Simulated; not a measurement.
# TbPd3, r2SCAN: a self-consistent calculation at fixed positions

Program: an electronic-structure code (development build), plane waves with its own PAW datasets. The cell matches entry 1537929 of the Crystallography Open Database, at 0.974 times its volume per atom.

## Input

Lengths are in Å, energies in eV and positions fractional. Keys for the starting density, mixing and convergence are left out.

```yaml
crystal:
  lattice:
    - [4.03869594, 0.0, 0.0]
    - [0.0, 4.03869594, 0.0]
    - [0.0, 0.0, 4.03869594]
  atoms:
    - { symbol: Tb, position: [0.0, 0.0, 0.0] }
    - { symbol: Pd, position: [0.0, 0.5, 0.5] }
    - { symbol: Pd, position: [0.5, 0.0, 0.5] }
    - { symbol: Pd, position: [0.5, 0.5, 0.0] }
kpoints:
  mp_grid: { grid: [5, 5, 5], shift: [0.5, 0.5, 0.5] }
magnetization:
  spin_polarized: true
scf:
  occupations: { method: fermi_dirac }
hamiltonian:
  pseudopotentials: { kind: paw }
  xc: r2scan
basis:
  ecutwfc: 500
```

## Result

- Free energy: -30917.6315 eV per cell, -7729.4079 eV per atom (its zero depends on the PAW datasets)
- Energy extrapolated to zero smearing: -30917.5971 eV per cell
- Valence electrons: 73
- k-points at the start of the run: 63 (the crystal's symmetry wasn't imposed)
- Spin: collinear
- Total spin moment of the cell: about 6.3 μB

Electrons near each atom are the smooth valence density's integral over a sphere (radii in Å: Tb 1.40, Pd 1.40). The spheres may overlap, only waves up to 11 Å⁻¹ are summed, and the values aren't ionic charges. The spin moments are the program's own, from other spheres that don't overlap.

| Atom | Electrons | Spin moment, μB |
|---|---|---|
| Tb 1 | 16.94 | 6.08 |
| Pd 2 | 17.47 | 0.02 |
| Pd 3 | 17.47 | 0.02 |
| Pd 4 | 17.47 | 0.02 |

Long-wave Fourier components of the smooth valence density, as its integral over the cell times exp(-iG·r), in electrons:

| h k l | d, Å | Re | Im |
|---|---|---|---|
| 0 0 1 | 4.039 | -0.14 | 0.00 |
| 0 1 0 | 4.039 | -0.14 | 0.00 |
| 1 0 0 | 4.039 | -0.14 | 0.00 |
| 0 1 1 | 2.856 | -0.19 | 0.00 |
| 0 1 -1 | 2.856 | -0.19 | 0.00 |
| 1 0 1 | 2.856 | -0.19 | 0.00 |
| 1 0 -1 | 2.856 | -0.19 | 0.00 |
| 1 1 0 | 2.856 | -0.19 | 0.00 |
| 1 -1 0 | 2.856 | -0.19 | 0.00 |
| 1 1 1 | 2.332 | 36.4 | 0.00 |
| 1 1 -1 | 2.332 | 36.4 | 0.00 |
| 1 -1 1 | 2.332 | 36.4 | 0.00 |
| 1 -1 -1 | 2.332 | 36.4 | 0.00 |
| 0 0 2 | 2.019 | 30.2 | 0.00 |

This state isn't known to be the ground state. An open f shell has many self-consistent states, and a run often ends in a higher one.
